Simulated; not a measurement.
# Al2HgS4, PBE: a self-consistent calculation at fixed positions

Program: an electronic-structure code (development build), plane waves with its own PAW datasets. The cell is strained, with displaced atoms. It was generated, and needn't be a real material.

## Input

Lengths are in Å, energies in eV and positions fractional. Keys for the starting density, mixing and convergence are left out.

```yaml
crystal:
  lattice:
    - [-0.0249, 5.489909, 0.009769]
    - [5.5259, -0.0249, -0.006683]
    - [2.756747, 2.723373, -5.033222]
  atoms:
    - { symbol: Al, position: [0.506634, 0.503313, 0.999161] }
    - { symbol: Hg, position: [0.99214, 0.00028, 0.989125] }
    - { symbol: Al, position: [0.735077, 0.23765, 0.533076] }
    - { symbol: S, position: [0.397456, 0.416592, 0.726013] }
    - { symbol: S, position: [0.563474, 0.124355, 0.276494] }
    - { symbol: S, position: [0.872736, 0.865491, 0.719612] }
    - { symbol: S, position: [0.111436, 0.593362, 0.282231] }
kpoints:
  mp_grid: { grid: [4, 4, 4], shift: [0.0, 0.5, 0.0] }
magnetization:
  spin_polarized: false
scf:
  occupations: { method: fermi_dirac, width: 0.0568 }
  lower_state_search: "off"
hamiltonian:
  pseudopotentials: { kind: paw }
  xc: pbe
basis:
  ecutwfc: 420
```

## Result

- Free energy: -18502.1164 eV per cell, -2643.1595 eV per atom (its zero depends on the PAW datasets)
- Energy extrapolated to zero smearing: -18502.1164 eV per cell
- Valence electrons: 50
- k-points at the start of the run: 32
- Spin: not polarised

Electrons near each atom are the smooth valence density's integral over a sphere (radii in Å: Al 1.40, Hg 1.40, S 1.32). The spheres may overlap, only waves up to 11 Å⁻¹ are summed, and the values aren't ionic charges.

| Atom | Electrons |
|---|---|
| Al 1 | 2.47 |
| Hg 2 | 18.64 |
| Al 3 | 2.43 |
| S 4 | 5.44 |
| S 5 | 5.39 |
| S 6 | 5.51 |
| S 7 | 5.42 |

Long-wave Fourier components of the smooth valence density, as its integral over the cell times exp(-iG·r), in electrons:

| h k l | d, Å | Re | Im |
|---|---|---|---|
| 0 0 1 | 5.035 | 13.4 | 1.39 |
| 0 1 1 | 4.849 | 13.5 | 1.86 |
| 0 1 0 | 4.839 | 13.5 | -1.05 |
| 1 0 0 | 4.827 | 13.6 | 1.68 |
| 1 0 1 | 4.813 | 12.9 | 0.86 |
| 1 -1 0 | 3.912 | 15.0 | 0.00 |
| 1 1 1 | 3.877 | 14.8 | 2.80 |
| 1 -1 -1 | 3.096 | 14.8 | -10.9 |
| 1 -1 1 | 3.083 | 12.8 | 12.3 |
| 1 1 0 | 3.073 | 12.8 | 11.2 |
| 1 1 2 | 3.071 | 14.3 | -8.54 |
| 0 1 2 | 2.872 | 12.5 | 1.00 |
| 1 0 -1 | 2.868 | 12.6 | -0.52 |
| 0 1 -1 | 2.866 | 12.7 | -0.57 |

This state isn't known to be the ground state.
